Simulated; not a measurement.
# YP6Ba2Nb, PBE: a self-consistent calculation at fixed positions

Program: an electronic-structure code (development build), plane waves with its own PAW datasets. The cell is a known structure type with other elements put in, then strained and with its atoms displaced. It was generated, and needn't be a real material.

## Input

Lengths are in Å, energies in eV and positions fractional. Keys for the starting density, mixing and convergence are left out.

```yaml
crystal:
  lattice:
    - [-0.004045, 4.717157, 4.543485]
    - [4.672771, -0.069157, 4.608598]
    - [4.633401, 4.742899, -0.029788]
  atoms:
    - { symbol: "Y", position: [0.987304, 0.031083, 0.983567] }
    - { symbol: P, position: [0.747919, 0.236971, 0.304765] }
    - { symbol: P, position: [0.27528, 0.703753, 0.237855] }
    - { symbol: P, position: [0.276295, 0.74417, 0.722472] }
    - { symbol: P, position: [0.731036, 0.265674, 0.733328] }
    - { symbol: P, position: [0.287406, 0.251378, 0.738498] }
    - { symbol: P, position: [0.7431, 0.714105, 0.288084] }
    - { symbol: Ba, position: [0.260394, 0.265162, 0.244407] }
    - { symbol: Ba, position: [0.705749, 0.746909, 0.792227] }
    - { symbol: Nb, position: [0.479242, 0.534609, 0.4894] }
kpoints:
  mp_grid: { grid: [4, 4, 4], shift: [0.0, 0.5, 0.0] }
magnetization:
  spin_polarized: false
scf:
  occupations: { method: fermi_dirac }
  lower_state_search: "off"
hamiltonian:
  pseudopotentials: { kind: paw }
  xc: pbe
basis:
  ecutwfc: 420
```

## Result

- Free energy: -24833.9189 eV per cell, -2483.3919 eV per atom (its zero depends on the PAW datasets)
- Energy extrapolated to zero smearing: -24833.8300 eV per cell
- Valence electrons: 74
- k-points at the start of the run: 32
- Spin: not polarised

Electrons near each atom are the smooth valence density's integral over a sphere (radii in Å: Y 1.40, P 1.39, Ba 1.40, Nb 1.40). The spheres may overlap, only waves up to 11 Å⁻¹ are summed, and the values aren't ionic charges.

| Atom | Electrons |
|---|---|
| Y 1 | 9.55 |
| P 2 | 4.65 |
| P 3 | 4.79 |
| P 4 | 4.99 |
| P 5 | 4.66 |
| P 6 | 4.80 |
| P 7 | 4.98 |
| Ba 8 | 7.44 |
| Ba 9 | 7.46 |
| Nb 10 | 12.94 |

Long-wave Fourier components of the smooth valence density, as its integral over the cell times exp(-iG·r), in electrons:

| h k l | d, Å | Re | Im |
|---|---|---|---|
| 0 1 0 | 5.457 | -4.77 | 0.46 |
| 0 0 1 | 5.396 | -3.02 | 0.20 |
| 1 0 0 | 5.356 | -6.90 | -0.81 |
| 1 1 1 | 5.352 | -2.36 | 0.24 |
| 1 0 1 | 4.764 | 11.5 | 0.82 |
| 0 1 1 | 4.655 | 12.1 | 1.19 |
| 1 1 0 | 4.590 | 12.4 | -2.29 |
| 1 -1 0 | 3.345 | 16.9 | 5.72 |
| 0 1 -1 | 3.339 | 16.8 | -3.61 |
| 1 1 2 | 3.314 | 17.6 | -1.44 |
| 1 2 1 | 3.281 | 16.6 | -2.65 |
| 2 1 1 | 3.272 | 16.9 | 0.99 |
| 1 0 -1 | 3.256 | 16.7 | 1.53 |
| 1 -1 1 | 2.882 | 0.12 | -0.88 |

This state isn't known to be the ground state.
